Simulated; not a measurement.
# Ta2O5, r2SCAN: a self-consistent calculation at fixed positions

Program: an electronic-structure code (development build), plane waves with its own PAW datasets. The cell is strained, with displaced atoms. It was generated, and needn't be a real material.

## Input

Lengths are in Å, energies in eV and positions fractional. Keys for the starting density, mixing and convergence are left out.

```yaml
crystal:
  lattice:
    - [2.62117218, 2.29462043, -0.01942991]
    - [2.6719326, -2.35106387, 0.03567083]
    - [1.83469556, 0.04545344, -5.68819572]
  atoms:
    - { symbol: Ta, position: [0.21098489, 0.20705116, 0.73599537] }
    - { symbol: Ta, position: [0.80529557, 0.78916814, 0.2596244] }
    - { symbol: O, position: [0.36163386, 0.03622345, 0.05114434] }
    - { symbol: O, position: [0.92523431, 0.63259805, 0.92553785] }
    - { symbol: O, position: [0.7958384, 0.39105884, 0.67854344] }
    - { symbol: O, position: [0.5981385, 0.23557815, 0.31937359] }
    - { symbol: O, position: [0.1775376, 0.81787782, 0.49811856] }
kpoints:
  mp_grid: { grid: [5, 5, 3], shift: [0.5, 0.5, 0.0] }
magnetization:
  spin_polarized: false
scf:
  occupations: { method: fermi_dirac, width: 0.0341 }
  lower_state_search: "off"
hamiltonian:
  pseudopotentials: { kind: paw }
  xc: r2scan
total_charge: -1
basis:
  ecutwfc: 500
```

## Result

- Free energy: -22716.7809 eV per cell, -3245.2544 eV per atom (its zero depends on the PAW datasets)
- Energy extrapolated to zero smearing: -22716.7744 eV per cell
- Valence electrons: 57
- k-points at the start of the run: 38
- Spin: not polarised

Electrons near each atom are the smooth valence density's integral over a sphere (radii in Å: Ta 1.40, O 0.95). The spheres may overlap, only waves up to 11 Å⁻¹ are summed, and the values aren't ionic charges.

| Atom | Electrons |
|---|---|
| Ta 1 | 12.62 |
| Ta 2 | 12.00 |
| O 3 | 5.84 |
| O 4 | 5.82 |
| O 5 | 6.22 |
| O 6 | 6.02 |
| O 7 | 5.85 |

Long-wave Fourier components of the smooth valence density, as its integral over the cell times exp(-iG·r), in electrons:

| h k l | d, Å | Re | Im |
|---|---|---|---|
| 0 0 1 | 5.693 | -1.47 | 0.63 |
| 0 1 0 | 3.464 | 4.04 | -0.99 |
| 1 0 0 | 3.369 | 5.07 | 1.36 |
| 0 1 1 | 3.249 | 10.8 | -5.22 |
| 1 0 1 | 3.228 | 9.12 | 6.71 |
| 0 0 2 | 2.846 | -6.99 | 0.61 |
| 0 1 -1 | 2.735 | -7.50 | 7.04 |
| 1 0 -1 | 2.655 | -7.82 | -6.38 |
| 1 1 1 | 2.619 | -0.62 | -2.36 |
| 1 1 0 | 2.521 | -8.12 | -0.76 |
| 1 0 2 | 2.458 | -3.17 | -7.63 |
| 0 1 2 | 2.441 | -1.23 | 6.81 |
| 1 -1 0 | 2.322 | -1.21 | -15.2 |
| 1 1 2 | 2.259 | -3.25 | -1.47 |

This state isn't known to be the ground state.
